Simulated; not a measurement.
# Ir5NdPdMn3N, a composed functional: a self-consistent calculation at fixed positions

Program: an electronic-structure code (development build), plane waves with its own PAW datasets. The cell is a stack of two films. It was generated, and needn't be a real material.

## Input

Lengths are in Å, energies in eV and positions fractional. Keys for the starting density, mixing and convergence are left out.

```yaml
crystal:
  lattice:
    - [4.187986, -0.023692, 0.048736]
    - [-0.031219, 5.615335, 0.065303]
    - [0.099468, 0.101149, 8.66519]
  atoms:
    - { symbol: Ir, position: [0.036016, 0.629345, 0.315472] }
    - { symbol: Ir, position: [0.042025, 0.858711, 0.04134] }
    - { symbol: Ir, position: [0.040041, 0.371814, 0.050284] }
    - { symbol: Ir, position: [0.533891, 0.63777, 0.140582] }
    - { symbol: Ir, position: [0.538499, 0.597723, 0.501899] }
    - { symbol: Nd, position: [0.545115, 0.122176, 0.322709] }
    - { symbol: Pd, position: [0.231507, 0.927106, 0.698058] }
    - { symbol: Mn, position: [0.747618, 0.68144, 0.84507] }
    - { symbol: Mn, position: [0.242421, 0.425531, 0.692659] }
    - { symbol: Mn, position: [0.744673, 0.177742, 0.851934] }
    - { symbol: "N", position: [0.753203, 0.41755, 0.682302] }
kpoints:
  mp_grid: { grid: [4, 3, 2], shift: [0.5, 0.0, 0.0] }
magnetization:
  spin_polarized: false
scf:
  occupations: { method: cold, width: 0.0406 }
  lower_state_search: standard
hamiltonian:
  pseudopotentials: { kind: paw }
  xc: { exchange: r2scan, correlation: pbesol }
basis:
  ecutwfc: 500
```

## Result

- Free energy: -86259.2073 eV per cell, -7841.7461 eV per atom (its zero depends on the PAW datasets)
- Energy extrapolated to zero smearing: -86259.2071 eV per cell
- Valence electrons: 167
- k-points at the start of the run: 12
- Spin: not polarised

Electrons near each atom are the smooth valence density's integral over a sphere (radii in Å: Ir 1.40, Nd 1.40, Pd 1.40, Mn 1.40, N 1.02). The spheres may overlap, only waves up to 11 Å⁻¹ are summed, and the values aren't ionic charges.

| Atom | Electrons |
|---|---|
| Ir 1 | 16.03 |
| Ir 2 | 16.03 |
| Ir 3 | 15.93 |
| Ir 4 | 16.14 |
| Ir 5 | 16.10 |
| Nd 6 | 11.39 |
| Pd 7 | 17.17 |
| Mn 8 | 14.59 |
| Mn 9 | 14.70 |
| Mn 10 | 14.53 |
| N 11 | 4.90 |

Long-wave Fourier components of the smooth valence density, as its integral over the cell times exp(-iG·r), in electrons:

| h k l | d, Å | Re | Im |
|---|---|---|---|
| 0 0 1 | 8.662 | 16.9 | 10.2 |
| 0 1 0 | 5.614 | -25.5 | 22.0 |
| 0 1 1 | 4.762 | 18.1 | 7.53 |
| 0 1 -1 | 4.661 | -3.97 | -9.35 |
| 0 0 2 | 4.331 | -13.9 | -7.07 |
| 1 0 0 | 4.187 | 5.32 | 0.97 |
| 1 0 1 | 3.804 | 25.4 | 14.0 |
| 1 0 -1 | 3.736 | 23.0 | 12.9 |
| 0 1 2 | 3.469 | -0.26 | 12.5 |
| 0 1 -2 | 3.391 | -10.2 | -6.09 |
| 1 -1 0 | 3.375 | 0.68 | -4.18 |
| 1 1 0 | 3.338 | 5.71 | -5.18 |
| 1 -1 1 | 3.150 | 2.67 | 11.6 |
| 1 1 1 | 3.149 | 8.89 | 5.24 |

This state isn't known to be the ground state.
